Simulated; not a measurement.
# PdLu, PBE: a self-consistent calculation at fixed positions

Program: an electronic-structure code (development build), plane waves with its own PAW datasets. The cell is a slab in vacuum. It was generated, and needn't be a real material.

## Input

Lengths are in Å, energies in eV and positions fractional. Keys for the starting density, mixing and convergence are left out.

```yaml
crystal:
  lattice:
    - [3.477872, 0.0, 0.0]
    - [-0.120705, 3.243593, 0.0]
    - [0.0, 0.0, 12.988224]
  atoms:
    - { symbol: Pd, position: [0.903766, 0.043851, 0.05304] }
    - { symbol: Lu, position: [0.617073, 0.537973, 0.178692] }
kpoints:
  mp_grid: { grid: [5, 6, 1], shift: [0.0, 0.5, 0.0] }
magnetization:
  spin_polarized: false
scf:
  occupations: { method: fermi_dirac }
  lower_state_search: "off"
hamiltonian:
  pseudopotentials: { kind: paw }
  xc: pbe
basis:
  ecutwfc: 420
```

## Result

- Free energy: -21704.4149 eV per cell, -10852.2074 eV per atom (its zero depends on the PAW datasets)
- Energy extrapolated to zero smearing: -21704.3863 eV per cell
- Valence electrons: 43
- k-points at the start of the run: 15
- Spin: not polarised

Electrons near each atom are the smooth valence density's integral over a sphere (radii in Å: Pd 1.40, Lu 1.40). The spheres may overlap, only waves up to 11 Å⁻¹ are summed, and the values aren't ionic charges.

| Atom | Electrons |
|---|---|
| Pd 1 | 17.27 |
| Lu 2 | 23.01 |

Long-wave Fourier components of the smooth valence density, as its integral over the cell times exp(-iG·r), in electrons:

| h k l | d, Å | Re | Im |
|---|---|---|---|
| 0 0 1 | 12.988 | 27.2 | -27.6 |
| 0 0 2 | 6.494 | -1.26 | -27.8 |
| 0 0 3 | 4.329 | -12.1 | -7.80 |
| 1 0 0 | 3.475 | -3.09 | 19.8 |
| 1 0 1 | 3.357 | 17.3 | 20.8 |
| 1 0 -1 | 3.357 | -9.47 | 3.46 |
| 0 0 4 | 3.247 | -1.31 | 5.47 |
| 0 1 0 | 3.244 | -5.43 | 0.85 |
| 0 1 1 | 3.147 | 6.16 | 10.2 |
| 0 1 -1 | 3.147 | 0.88 | -12.8 |
| 1 0 2 | 3.064 | 29.0 | 2.02 |
| 1 0 -2 | 3.064 | 2.18 | -5.94 |
| 0 1 2 | 2.902 | 19.8 | 1.08 |
| 0 1 -2 | 2.902 | 17.5 | -10.8 |

This state isn't known to be the ground state.
